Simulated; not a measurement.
# Ag2Hg2As2S6, PBE: a self-consistent calculation at fixed positions

Program: an electronic-structure code (development build), plane waves with its own PAW datasets. The cell matches entry 9000870 of the Crystallography Open Database, at 0.982 times its volume per atom.

## Input

Lengths are in Å, energies in eV and positions fractional. Keys for the starting density, mixing and convergence are left out.

```yaml
crystal:
  lattice:
    - [-7.684293, 0.0, 0.0]
    - [-1.403417, -5.607685, 2.987821]
    - [-1.403417, 5.607685, 2.987821]
  atoms:
    - { symbol: Ag, position: [0.75, 0.9779, 0.0221] }
    - { symbol: Ag, position: [0.25, 0.0221, 0.9779] }
    - { symbol: Hg, position: [0.2109, 0.7083, 0.3415] }
    - { symbol: Hg, position: [0.7109, 0.3415, 0.7083] }
    - { symbol: As, position: [0.7126, 0.6672, 0.3718] }
    - { symbol: As, position: [0.2126, 0.3718, 0.6672] }
    - { symbol: S, position: [0.5786, 0.4229, 0.4407] }
    - { symbol: S, position: [0.0786, 0.4407, 0.4229] }
    - { symbol: S, position: [0.0172, 0.1856, 0.7538] }
    - { symbol: S, position: [0.5172, 0.7538, 0.1856] }
    - { symbol: S, position: [0.5631, 0.0225, 0.7669] }
    - { symbol: S, position: [0.0631, 0.7669, 0.0225] }
kpoints:
  mp_grid: { grid: [3, 4, 4], shift: [0.5, 0.5, 0.5] }
magnetization:
  spin_polarized: false
scf:
  occupations: { method: fermi_dirac }
  lower_state_search: "off"
hamiltonian:
  pseudopotentials: { kind: paw }
  xc: pbe
basis:
  ecutwfc: 420
```

## Result

- Free energy: -57933.8867 eV per cell, -4827.8239 eV per atom (its zero depends on the PAW datasets)
- Energy extrapolated to zero smearing: -57933.8866 eV per cell
- Valence electrons: 144
- k-points at the start of the run: 16
- Spin: not polarised

Electrons near each atom are the smooth valence density's integral over a sphere (radii in Å: Ag 1.40, Hg 1.40, As 1.40, S 1.32). The spheres may overlap, only waves up to 11 Å⁻¹ are summed, and the values aren't ionic charges.

| Atom | Electrons |
|---|---|
| Ag 1 | 18.03 |
| Ag 2 | 18.03 |
| Hg 3 | 18.62 |
| Hg 4 | 18.62 |
| As 5 | 14.19 |
| As 6 | 14.19 |
| S 7 | 5.42 |
| S 8 | 5.42 |
| S 9 | 5.37 |
| S 10 | 5.37 |
| S 11 | 5.41 |
| S 12 | 5.41 |

Long-wave Fourier components of the smooth valence density, as its integral over the cell times exp(-iG·r), in electrons:

| h k l | d, Å | Re | Im |
|---|---|---|---|
| 0 1 -1 | 5.608 | 2.28 | 0.00 |
| 0 0 1 | 5.274 | 2.38 | 4.50 |
| 0 1 0 | 5.274 | 2.38 | 4.50 |
| 1 0 1 | 5.258 | -4.78 | 1.60 |
| 1 1 0 | 5.258 | 4.78 | -1.60 |
| 1 1 -1 | 4.365 | -6.31 | 3.00 |
| 1 -1 1 | 4.365 | 6.31 | -3.00 |
| 1 0 -1 | 3.602 | 6.04 | 0.40 |
| 1 -1 0 | 3.602 | -6.04 | -0.40 |
| 2 0 1 | 3.587 | -4.29 | 11.1 |
| 2 1 0 | 3.587 | -4.29 | 11.1 |
| 2 0 0 | 3.478 | -57.1 | -34.2 |
| 0 1 -2 | 3.169 | 55.8 | 11.8 |
| 0 2 -1 | 3.169 | 55.8 | -11.8 |

This state isn't known to be the ground state.
